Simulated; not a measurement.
# La2O2Se, r2SCAN: a self-consistent calculation at fixed positions

Program: an electronic-structure code (development build), plane waves with its own PAW datasets. The cell is a known structure type with other elements put in, at an estimated volume. It was generated, and needn't be a real material.

## Input

Lengths are in Å, energies in eV and positions fractional. Keys for the starting density, mixing and convergence are left out.

```yaml
crystal:
  lattice:
    - [0.0, 4.003878, 0.0]
    - [4.003878, 0.0, 0.0]
    - [2.001939, 2.001939, -6.366488]
  atoms:
    - { symbol: La, position: [0.346, 0.346, 0.308] }
    - { symbol: La, position: [0.654, 0.654, 0.692] }
    - { symbol: O, position: [0.75, 0.25, 0.5] }
    - { symbol: O, position: [0.25, 0.75, 0.5] }
    - { symbol: Se, position: [0.0, 0.0, 0.0] }
kpoints:
  mp_grid: { grid: [5, 5, 3], shift: [0.0, 0.0, 0.0] }
magnetization:
  spin_polarized: false
scf:
  occupations: { method: fermi_dirac }
  lower_state_search: "off"
hamiltonian:
  pseudopotentials: { kind: paw }
  xc: r2scan
basis:
  ecutwfc: 500
```

## Result

- Free energy: -19156.3866 eV per cell, -3831.2773 eV per atom (its zero depends on the PAW datasets)
- Energy extrapolated to zero smearing: -19156.3866 eV per cell
- Valence electrons: 50
- k-points at the start of the run: 24
- Spin: not polarised

Electrons near each atom are the smooth valence density's integral over a sphere (radii in Å: La 1.40, O 0.95, Se 1.40). The spheres may overlap, only waves up to 11 Å⁻¹ are summed, and the values aren't ionic charges.

| Atom | Electrons |
|---|---|
| La 1 | 8.26 |
| La 2 | 8.26 |
| O 3 | 5.78 |
| O 4 | 5.78 |
| Se 5 | 15.06 |

Long-wave Fourier components of the smooth valence density, as the integral over the cell of the density times exp(-iG·r), in electrons:

| h k l | d, Å | Re | Im |
|---|---|---|---|
| 0 0 1 | 6.367 | -2.85 | 0.00 |
| 0 1 0 | 3.820 | 6.24 | 0.00 |
| 0 1 1 | 3.820 | 6.24 | 0.00 |
| 1 0 0 | 3.820 | 6.24 | 0.00 |
| 1 0 1 | 3.820 | 6.24 | 0.00 |
| 0 0 2 | 3.183 | 14.3 | 0.00 |
| 0 1 2 | 2.913 | 18.2 | 0.00 |
| 0 1 -1 | 2.913 | 18.2 | 0.00 |
| 1 0 2 | 2.913 | 18.2 | 0.00 |
| 1 0 -1 | 2.913 | 18.2 | 0.00 |
| 1 1 1 | 2.831 | 8.91 | 0.00 |
| 1 -1 0 | 2.831 | 8.91 | 0.00 |
| 1 1 0 | 2.587 | 15.8 | 0.00 |
| 1 1 2 | 2.587 | 15.8 | 0.00 |

This state isn't known to be the ground state.
